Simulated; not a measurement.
# SeK2, RPBE: a self-consistent calculation at fixed positions

Program: an electronic-structure code (development build), plane waves with its own PAW datasets. The cell is a known structure type with other elements put in, at an estimated volume. It was generated, and needn't be a real material.

## Input

Lengths are in Å, energies in eV and positions fractional. Keys for the starting density, mixing and convergence are left out.

```yaml
crystal:
  lattice:
    - [0.0, 3.853071, 3.853071]
    - [3.853071, 0.0, 3.853071]
    - [3.853071, 3.853071, 0.0]
  atoms:
    - { symbol: Se, position: [0.0, 0.0, 0.0] }
    - { symbol: K, position: [0.25, 0.25, 0.25] }
    - { symbol: K, position: [0.75, 0.75, 0.75] }
kpoints:
  mp_grid: { grid: [4, 4, 4], shift: [0.0, 0.0, 0.0] }
magnetization:
  spin_polarized: false
scf:
  occupations: { method: fermi_dirac, width: 0.0124 }
  lower_state_search: "off"
hamiltonian:
  pseudopotentials: { kind: paw }
  xc: rpbe
basis:
  ecutwfc: 420
```

## Result

- Free energy: -8562.5516 eV per cell, -2854.1839 eV per atom (its zero depends on the PAW datasets)
- Energy extrapolated to zero smearing: -8562.5516 eV per cell
- Valence electrons: 34
- k-points at the start of the run: 8
- Spin: not polarised

Electrons near each atom are the smooth valence density's integral over a sphere (radii in Å: Se 1.40, K 1.40). The spheres may overlap, only waves up to 11 Å⁻¹ are summed, and the values aren't ionic charges.

| Atom | Electrons |
|---|---|
| Se 1 | 15.05 |
| K 2 | 7.82 |
| K 3 | 7.82 |

Long-wave Fourier components of the smooth valence density, as its integral over the cell times exp(-iG·r), in electrons:

| h k l | d, Å | Re | Im |
|---|---|---|---|
| 0 0 1 | 4.449 | 13.6 | 0.00 |
| 0 1 0 | 4.449 | 13.6 | 0.00 |
| 1 0 0 | 4.449 | 13.6 | 0.00 |
| 1 1 1 | 4.449 | 13.6 | 0.00 |
| 0 1 1 | 3.853 | 0.47 | 0.00 |
| 1 0 1 | 3.853 | 0.47 | 0.00 |
| 1 1 0 | 3.853 | 0.47 | 0.00 |
| 0 1 -1 | 2.724 | 19.3 | 0.00 |
| 1 0 -1 | 2.724 | 19.3 | 0.00 |
| 1 1 2 | 2.724 | 19.3 | 0.00 |
| 1 2 1 | 2.724 | 19.3 | 0.00 |
| 1 -1 0 | 2.724 | 19.3 | 0.00 |
| 2 1 1 | 2.724 | 19.3 | 0.00 |
| 0 1 2 | 2.324 | 8.83 | 0.00 |

This state isn't known to be the ground state.
